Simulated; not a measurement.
# F6Pd2MnK, r2SCAN: a self-consistent calculation at fixed positions

Program: an electronic-structure code (development build), plane waves with its own PAW datasets. The cell is a known structure type with other elements put in, at an estimated volume. It was generated, and needn't be a real material.

## Input

Lengths are in Å, energies in eV and positions fractional. Keys for the starting density, mixing and convergence are left out.

```yaml
crystal:
  lattice:
    - [0.0, 5.372534, 0.0]
    - [5.372534, 0.0, 0.0]
    - [2.686267, 2.686267, -3.938192]
  atoms:
    - { symbol: F, position: [0.218, 0.218, 0.564] }
    - { symbol: F, position: [0.782, 0.782, 0.436] }
    - { symbol: F, position: [0.21, 0.21, 0.0] }
    - { symbol: F, position: [0.21, 0.79, 0.0] }
    - { symbol: F, position: [0.79, 0.79, 0.0] }
    - { symbol: F, position: [0.79, 0.21, 0.0] }
    - { symbol: Pd, position: [0.25, 0.75, 0.5] }
    - { symbol: Pd, position: [0.75, 0.25, 0.5] }
    - { symbol: Mn, position: [0.0, 0.0, 0.0] }
    - { symbol: K, position: [0.5, 0.5, 0.0] }
kpoints:
  mp_grid: { grid: [4, 4, 5], shift: [0.5, 0.5, 0.5] }
magnetization:
  spin_polarized: false
scf:
  occupations: { method: fermi_dirac, width: 0.1193 }
  lower_state_search: "off"
hamiltonian:
  pseudopotentials: { kind: paw }
  xc: r2scan
basis:
  ecutwfc: 500
```

## Result

- Free energy: -24269.8452 eV per cell, -2426.9845 eV per atom (its zero depends on the PAW datasets)
- Energy extrapolated to zero smearing: -24269.5802 eV per cell
- Valence electrons: 102
- k-points at the start of the run: 26
- Spin: not polarised

Electrons near each atom are the smooth valence density's integral over a sphere (radii in Å: F 0.96, Pd 1.40, Mn 1.40, K 1.40). The spheres may overlap, only waves up to 11 Å⁻¹ are summed, and the values aren't ionic charges.

| Atom | Electrons |
|---|---|
| F 1 | 6.83 |
| F 2 | 6.83 |
| F 3 | 6.93 |
| F 4 | 6.93 |
| F 5 | 6.93 |
| F 6 | 6.93 |
| Pd 7 | 16.93 |
| Pd 8 | 16.93 |
| Mn 9 | 20.94 |
| K 10 | 8.34 |

Long-wave Fourier components of the smooth valence density, as its integral over the cell times exp(-iG·r), in electrons:

| h k l | d, Å | Re | Im |
|---|---|---|---|
| 0 1 0 | 4.438 | 14.2 | 0.00 |
| 0 1 1 | 4.438 | 14.2 | 0.00 |
| 1 0 0 | 4.438 | 14.2 | 0.00 |
| 1 0 1 | 4.438 | 14.2 | 0.00 |
| 0 0 1 | 3.938 | 3.30 | 0.00 |
| 1 1 1 | 3.799 | 3.93 | 0.00 |
| 1 -1 0 | 3.799 | 3.93 | 0.00 |
| 1 1 0 | 2.734 | 27.8 | 0.00 |
| 1 1 2 | 2.734 | 27.8 | 0.00 |
| 1 -1 1 | 2.734 | 27.8 | 0.00 |
| 1 -1 -1 | 2.734 | 27.8 | 0.00 |
| 0 2 1 | 2.686 | 27.8 | 0.00 |
| 2 0 1 | 2.686 | 27.8 | 0.00 |
| 0 1 2 | 2.359 | 4.12 | 0.00 |

This state isn't known to be the ground state.
